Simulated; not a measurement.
# O6ZnCo2, PBEsol +U: a self-consistent calculation at fixed positions

Program: an electronic-structure code (development build), plane waves with its own PAW datasets. The cell is a known structure type with other elements put in, at an estimated volume. It was generated, and needn't be a real material.

## Input

Lengths are in Å, energies in eV and positions fractional. Keys for the starting density, mixing and convergence are left out.

```yaml
crystal:
  lattice:
    - [0.0, 3.486384, 0.0]
    - [4.569081, -1.743192, 0.0]
    - [2.387589, 0.0, -6.045761]
  atoms:
    - { symbol: O, position: [0.995, 0.94, 0.716] }
    - { symbol: O, position: [0.055, 0.06, 0.284] }
    - { symbol: O, position: [0.703, 0.384, 0.432] }
    - { symbol: O, position: [0.319, 0.616, 0.568] }
    - { symbol: O, position: [0.703, 0.304, 0.891] }
    - { symbol: O, position: [0.399, 0.696, 0.109] }
    - { symbol: Zn, position: [0.0, 0.0, 0.0] }
    - { symbol: Co, position: [0.826, 0.618, 0.653], spin: 3.0 }
    - { symbol: Co, position: [0.208, 0.382, 0.347], spin: -3.0 }
kpoints:
  mp_grid: { grid: [6, 4, 3], shift: [0.5, 0.0, 0.5] }
magnetization:
  spin_polarized: true
scf:
  occupations: { method: fermi_dirac }
hamiltonian:
  pseudopotentials: { kind: paw }
  xc: pbesol
  hubbard:
    projectors: all-electron-ortho-atomic
    sites: [{ species: Co, l: d, u_eff: 3.35 }]
    double_counting: amf
basis:
  ecutwfc: 420
```

## Result

- Free energy: -16823.6322 eV per cell, -1869.2925 eV per atom (its zero depends on the PAW datasets)
- Energy extrapolated to zero smearing: -16823.5482 eV per cell
- Valence electrons: 82
- k-points at the start of the run: 36
- Spin: collinear
- Total spin moment of the cell: about 0.0 μB

Electrons near each atom are the smooth valence density's integral over a sphere (radii in Å: O 0.95, Zn 1.40, Co 1.39). The spheres may overlap, only waves up to 11 Å⁻¹ are summed, and the values aren't ionic charges. The spin moments are the program's own, from other spheres that don't overlap.

| Atom | Electrons | Spin moment, μB |
|---|---|---|
| O 1 | 5.61 | 0.31 |
| O 2 | 5.61 | -0.31 |
| O 3 | 5.62 | -0.02 |
| O 4 | 5.62 | 0.02 |
| O 5 | 5.60 | 0.16 |
| O 6 | 5.60 | -0.16 |
| Zn 7 | 11.58 | 0.00 |
| Co 8 | 18.57 | 0.64 |
| Co 9 | 18.57 | -0.64 |

Long-wave Fourier components of the smooth valence density, as its integral over the cell times exp(-iG·r), in electrons:

| h k l | d, Å | Re | Im |
|---|---|---|---|
| 0 0 1 | 6.046 | -10.8 | 0.00 |
| 0 1 1 | 4.298 | 7.83 | 0.00 |
| 0 1 0 | 4.250 | -12.7 | 0.00 |
| 1 0 0 | 3.226 | 18.3 | -0.50 |
| 1 -1 0 | 3.226 | 18.3 | -0.50 |
| 0 1 2 | 3.048 | 32.0 | 0.00 |
| 1 0 1 | 3.026 | -20.7 | 5.35 |
| 1 -1 -1 | 3.026 | -20.7 | 5.35 |
| 0 0 2 | 3.023 | -0.69 | 0.00 |
| 0 1 -1 | 2.997 | 34.6 | 0.00 |
| 1 0 -1 | 2.694 | 20.7 | -1.50 |
| 1 -1 1 | 2.694 | 20.7 | -1.50 |
| 1 0 2 | 2.377 | 4.34 | 1.76 |
| 1 -1 -2 | 2.377 | 4.34 | 1.76 |

This state isn't known to be the ground state.
